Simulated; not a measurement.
# Sb4As2S4Si2SmAg2, PBE: a self-consistent calculation at fixed positions

Program: an electronic-structure code (development build), plane waves with its own PAW datasets. The cell is a stack of two films. It was generated, and needn't be a real material.

## Input

Lengths are in Å, energies in eV and positions fractional. Keys for the starting density, mixing and convergence are left out.

```yaml
crystal:
  lattice:
    - [5.830609, 0.067659, -0.170969]
    - [1.332143, -3.734915, -0.142773]
    - [-0.453899, 0.42151, 15.233615]
  atoms:
    - { symbol: Sb, position: [0.000338, 0.248749, 0.100305] }
    - { symbol: Sb, position: [0.525016, 0.952192, 0.335301] }
    - { symbol: Sb, position: [0.477605, 0.992072, 0.630664] }
    - { symbol: Sb, position: [0.045614, 0.694505, 0.490631] }
    - { symbol: As, position: [0.038601, 0.710542, 0.206681] }
    - { symbol: As, position: [0.504602, 0.488333, 0.229195] }
    - { symbol: S, position: [0.449084, 0.961268, 0.055737] }
    - { symbol: S, position: [0.090013, 0.200482, 0.379569] }
    - { symbol: S, position: [0.056228, 0.18413, 0.61923] }
    - { symbol: S, position: [0.482345, 0.485959, 0.488328] }
    - { symbol: Si, position: [0.232486, 0.254007, 0.776876] }
    - { symbol: Si, position: [0.782648, 0.470931, 0.838812] }
    - { symbol: Sm, position: [0.140288, 0.807277, 0.938493] }
    - { symbol: Ag, position: [0.557371, 0.104834, 0.868495] }
    - { symbol: Ag, position: [0.425826, 0.676081, 0.735569] }
kpoints:
  mp_grid: { grid: [3, 5, 2], shift: [0.0, 0.0, 0.0] }
magnetization:
  spin_polarized: false
scf:
  occupations: { method: fermi_dirac }
  lower_state_search: "off"
hamiltonian:
  pseudopotentials: { kind: paw }
  xc: pbe
basis:
  ecutwfc: 420
```

## Result

- Free energy: -63947.1900 eV per cell, -4263.1460 eV per atom (its zero depends on the PAW datasets)
- Energy extrapolated to zero smearing: -63946.7457 eV per cell
- Valence electrons: 176
- k-points at the start of the run: 16
- Spin: not polarised

Electrons near each atom are the smooth valence density's integral over a sphere (radii in Å: Sb 1.40, As 1.40, S 1.32, Si 1.40, Sm 1.40, Ag 1.40). The spheres may overlap, only waves up to 11 Å⁻¹ are summed, and the values aren't ionic charges.

| Atom | Electrons |
|---|---|
| Sb 1 | 13.21 |
| Sb 2 | 13.16 |
| Sb 3 | 13.50 |
| Sb 4 | 13.07 |
| As 5 | 14.06 |
| As 6 | 14.10 |
| S 7 | 5.23 |
| S 8 | 5.36 |
| S 9 | 5.42 |
| S 10 | 5.32 |
| Si 11 | 3.85 |
| Si 12 | 3.41 |
| Sm 13 | 13.76 |
| Ag 14 | 18.48 |
| Ag 15 | 18.82 |

Long-wave Fourier components of the smooth valence density, as its integral over the cell times exp(-iG·r), in electrons:

| h k l | d, Å | Re | Im |
|---|---|---|---|
| 0 0 1 | 15.196 | 4.86 | 2.58 |
| 0 0 2 | 7.598 | -18.4 | 2.06 |
| 1 0 0 | 5.512 | -22.9 | -23.7 |
| 1 0 -1 | 5.245 | 1.38 | 26.9 |
| 1 0 1 | 5.120 | 13.4 | -24.0 |
| 0 0 3 | 5.065 | -12.1 | 12.9 |
| 1 0 -2 | 4.543 | 41.3 | 13.6 |
| 1 0 2 | 4.384 | 29.0 | -18.0 |
| 1 0 -3 | 3.801 | -16.6 | -0.33 |
| 0 0 4 | 3.799 | -2.46 | 13.0 |
| 0 1 0 | 3.746 | 12.0 | 18.7 |
| 1 1 0 | 3.703 | 2.25 | 5.42 |
| 0 1 -1 | 3.685 | 6.32 | -24.0 |
| 1 1 -1 | 3.667 | 5.76 | 0.73 |

This state isn't known to be the ground state.
